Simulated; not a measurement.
# H9Cs3Mn3, r2SCAN: a self-consistent calculation at fixed positions

Program: an electronic-structure code (development build), plane waves with its own PAW datasets. The cell is a known structure type with other elements put in, then strained and with its atoms displaced. It was generated, and needn't be a real material.

## Input

Lengths are in Å, energies in eV and positions fractional. Keys for the starting density, mixing and convergence are left out.

```yaml
crystal:
  lattice:
    - [2.913253, 5.443231, 0.006826]
    - [-3.139677, 5.573958, -0.027466]
    - [-3.023298, 1.887343, 7.045427]
  atoms:
    - { symbol: H, position: [0.71334, 0.036575, 0.680703] }
    - { symbol: H, position: [0.29272, 0.005402, 0.686063] }
    - { symbol: H, position: [0.719049, 0.590502, 0.697635] }
    - { symbol: H, position: [0.720766, 0.964232, 0.310131] }
    - { symbol: H, position: [0.295536, 0.971257, 0.32147] }
    - { symbol: H, position: [0.302564, 0.386935, 0.3168] }
    - { symbol: H, position: [0.5034, 0.488938, 0.980824] }
    - { symbol: H, position: [0.987537, 0.491732, 0.012082] }
    - { symbol: H, position: [0.499566, 0.02411, 0.982592] }
    - { symbol: Cs, position: [0.001545, 0.006819, 0.990486] }
    - { symbol: Cs, position: [0.217014, 0.556808, 0.651093] }
    - { symbol: Cs, position: [0.78196, 0.427335, 0.366405] }
    - { symbol: Mn, position: [0.493697, 0.987805, 0.49443] }
    - { symbol: Mn, position: [0.370099, 0.24706, 0.133471] }
    - { symbol: Mn, position: [0.643911, 0.736042, 0.878761] }
kpoints:
  mp_grid: { grid: [4, 4, 3], shift: [0.5, 0.5, 0.0] }
magnetization:
  spin_polarized: false
scf:
  occupations: { method: fermi_dirac }
  lower_state_search: "off"
hamiltonian:
  pseudopotentials: { kind: paw }
  xc: r2scan
basis:
  ecutwfc: 500
```

## Result

- Free energy: -28907.9228 eV per cell, -1927.1949 eV per atom (its zero depends on the PAW datasets)
- Energy extrapolated to zero smearing: -28907.6959 eV per cell
- Valence electrons: 81
- k-points at the start of the run: 24
- Spin: not polarised

Electrons near each atom are the smooth valence density's integral over a sphere (radii in Å: H 0.66, Cs 1.40, Mn 1.40). The spheres may overlap, only waves up to 11 Å⁻¹ are summed, and the values aren't ionic charges.

| Atom | Electrons |
|---|---|
| H 1 | 0.59 |
| H 2 | 0.63 |
| H 3 | 0.63 |
| H 4 | 0.62 |
| H 5 | 0.62 |
| H 6 | 0.63 |
| H 7 | 0.62 |
| H 8 | 0.66 |
| H 9 | 0.62 |
| Cs 10 | 6.72 |
| Cs 11 | 6.71 |
| Cs 12 | 6.71 |
| Mn 13 | 14.21 |
| Mn 14 | 14.13 |
| Mn 15 | 14.11 |

Long-wave Fourier components of the smooth valence density, as its integral over the cell times exp(-iG·r), in electrons:

| h k l | d, Å | Re | Im |
|---|---|---|---|
| 0 0 1 | 7.066 | 4.29 | -0.11 |
| 1 1 0 | 5.333 | -26.2 | -1.84 |
| 0 1 1 | 5.216 | -25.5 | -1.89 |
| 1 0 0 | 5.069 | -23.9 | 0.35 |
| 1 1 1 | 4.878 | 8.73 | 2.31 |
| 0 1 0 | 4.833 | 8.42 | -0.06 |
| 1 0 -1 | 4.660 | 11.9 | -0.52 |
| 1 1 -1 | 3.825 | -3.32 | -0.26 |
| 0 1 2 | 3.759 | -4.01 | 2.03 |
| 1 0 1 | 3.730 | -3.50 | 2.73 |
| 0 0 2 | 3.533 | 11.8 | 1.84 |
| 0 1 -1 | 3.353 | 13.2 | 1.11 |
| 1 1 2 | 3.353 | 14.3 | -3.18 |
| 1 0 -2 | 3.275 | 14.9 | 1.59 |

This state isn't known to be the ground state.
